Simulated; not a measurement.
# Al4P4, r2SCAN: a self-consistent calculation at fixed positions

Program: an electronic-structure code (development build), plane waves with its own PAW datasets. The cell is strained, with displaced atoms. It was generated, and needn't be a real material. It carries a charge of -1 e.

## Input

Lengths are in Å, energies in eV and positions fractional. Keys for the starting density, mixing and convergence are left out.

```yaml
crystal:
  lattice:
    - [-2.75419, -0.039565, 2.644966]
    - [2.853203, -5.61, 2.82311]
    - [2.730295, 5.407961, 2.54194]
  atoms:
    - { symbol: Al, position: [0.983818, 0.004361, 0.992747] }
    - { symbol: Al, position: [0.965415, 0.531976, 0.519158] }
    - { symbol: Al, position: [0.45171, 0.9988, 0.499055] }
    - { symbol: Al, position: [0.448423, 0.517674, 0.999141] }
    - { symbol: P, position: [0.05601, 0.114682, 0.33403] }
    - { symbol: P, position: [0.013759, 0.600076, 0.891243] }
    - { symbol: P, position: [0.472094, 0.119128, 0.872196] }
    - { symbol: P, position: [0.536942, 0.604583, 0.366413] }
kpoints:
  mp_grid: { grid: [5, 3, 3], shift: [0.0, 0.5, 0.5] }
magnetization:
  spin_polarized: false
scf:
  occupations: { method: fermi_dirac }
  lower_state_search: "off"
hamiltonian:
  pseudopotentials: { kind: paw }
  xc: r2scan
total_charge: -1
basis:
  ecutwfc: 500
```

## Result

- Free energy: -5193.2076 eV per cell, -649.1510 eV per atom (its zero depends on the PAW datasets)
- Energy extrapolated to zero smearing: -5193.1736 eV per cell
- Valence electrons: 33
- k-points at the start of the run: 23
- Spin: not polarised

Electrons near each atom are the smooth valence density's integral over a sphere (radii in Å: Al 1.40, P 1.39). The spheres may overlap, only waves up to 11 Å⁻¹ are summed, and the values aren't ionic charges.

| Atom | Electrons |
|---|---|
| Al 1 | 2.56 |
| Al 2 | 2.47 |
| Al 3 | 2.33 |
| Al 4 | 2.76 |
| P 5 | 4.89 |
| P 6 | 5.02 |
| P 7 | 4.86 |
| P 8 | 4.94 |

Long-wave Fourier components of the smooth valence density, as the integral over the cell of the density times exp(-iG·r), in electrons:

| h k l | d, Å | Re | Im |
|---|---|---|---|
| 0 1 0 | 6.488 | -0.40 | 0.00 |
| 0 0 1 | 6.174 | 1.20 | -0.76 |
| 0 1 -1 | 5.502 | 0.11 | -0.23 |
| 0 1 1 | 3.865 | 0.01 | -0.63 |
| 1 0 0 | 3.815 | 0.05 | -1.40 |
| 0 2 -1 | 3.384 | 0.80 | -0.57 |
| 1 -1 0 | 3.320 | 0.93 | -1.32 |
| 1 0 -1 | 3.313 | 0.52 | -0.25 |
| 1 1 0 | 3.258 | -1.04 | -1.04 |
| 0 1 -2 | 3.248 | -1.24 | 1.32 |
| 0 2 0 | 3.244 | 4.25 | -8.99 |
| 1 0 1 | 3.182 | 0.72 | -0.78 |
| 1 1 -1 | 3.168 | 3.01 | 8.39 |
| 1 -1 1 | 3.103 | 0.60 | -7.07 |

This state isn't known to be the ground state.
